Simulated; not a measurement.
# Mg2Cr4O8, PBE: a self-consistent calculation at fixed positions

Program: an electronic-structure code (development build), plane waves with its own PAW datasets. The cell is a slab in vacuum. It was generated, and needn't be a real material.

## Input

Lengths are in Å, energies in eV and positions fractional. Keys for the starting density, mixing and convergence are left out.

```yaml
crystal:
  lattice:
    - [5.846584, 0.0, 0.0]
    - [3.0344, -5.011191, 0.0]
    - [0.0, 0.0, 16.572654]
  atoms:
    - { symbol: Mg, position: [0.67102, 0.65139, 0.269227] }
    - { symbol: Mg, position: [0.666808, 0.670625, 0.057335] }
    - { symbol: Cr, position: [0.198967, 0.147637, 0.15434] }
    - { symbol: Cr, position: [0.138257, 0.692835, 0.165132] }
    - { symbol: Cr, position: [0.049879, 0.014092, 0.019924] }
    - { symbol: Cr, position: [0.689819, 0.175729, 0.168334] }
    - { symbol: O, position: [0.530922, 0.462756, 0.236182] }
    - { symbol: O, position: [0.858024, 0.336662, 0.087371] }
    - { symbol: O, position: [0.37448, 0.344573, 0.097698] }
    - { symbol: O, position: [0.341336, 0.828328, 0.097231] }
    - { symbol: O, position: [0.566961, 0.996286, 0.234783] }
    - { symbol: O, position: [0.881976, 0.840615, 0.097836] }
    - { symbol: O, position: [0.049033, 0.471083, 0.238144] }
    - { symbol: O, position: [0.010547, 0.006834, 0.233402] }
kpoints:
  mp_grid: { grid: [4, 4, 1], shift: [0.0, 0.5, 0.0] }
magnetization:
  spin_polarized: false
scf:
  occupations: { method: fermi_dirac }
  lower_state_search: "off"
hamiltonian:
  pseudopotentials: { kind: paw }
  xc: pbe
basis:
  ecutwfc: 420
```

## Result

- Free energy: -21894.9652 eV per cell, -1563.9261 eV per atom (its zero depends on the PAW datasets)
- Energy extrapolated to zero smearing: -21894.6601 eV per cell
- Valence electrons: 124
- k-points at the start of the run: 8
- Spin: not polarised

Electrons near each atom are the smooth valence density's integral over a sphere (radii in Å: Mg 1.40, Cr 1.40, O 0.95). The spheres may overlap, only waves up to 11 Å⁻¹ are summed, and the values aren't ionic charges.

| Atom | Electrons |
|---|---|
| Mg 1 | 10.04 |
| Mg 2 | 10.28 |
| Cr 3 | 13.76 |
| Cr 4 | 14.40 |
| Cr 5 | 13.39 |
| Cr 6 | 14.43 |
| O 7 | 5.71 |
| O 8 | 5.76 |
| O 9 | 5.59 |
| O 10 | 5.83 |
| O 11 | 5.64 |
| O 12 | 5.79 |
| O 13 | 5.58 |
| O 14 | 5.60 |

Long-wave Fourier components of the smooth valence density, as its integral over the cell times exp(-iG·r), in electrons:

| h k l | d, Å | Re | Im |
|---|---|---|---|
| 0 0 1 | 16.573 | 65.0 | -87.2 |
| 0 0 2 | 8.286 | -21.8 | -67.7 |
| 0 0 3 | 5.524 | -28.3 | -6.78 |
| 1 1 0 | 5.099 | 12.5 | -6.61 |
| 0 1 0 | 5.011 | 10.8 | 1.88 |
| 1 0 0 | 5.001 | 10.8 | 2.39 |
| 1 1 1 | 4.873 | 13.3 | -9.76 |
| 1 1 -1 | 4.873 | 10.9 | -1.75 |
| 0 1 1 | 4.797 | 12.2 | -2.08 |
| 0 1 -1 | 4.797 | 12.7 | 2.13 |
| 1 0 1 | 4.788 | 14.5 | -5.50 |
| 1 0 -1 | 4.788 | 9.06 | -1.03 |
| 1 1 2 | 4.342 | 11.2 | -19.0 |
| 1 1 -2 | 4.342 | 2.44 | -2.60 |

This state isn't known to be the ground state.
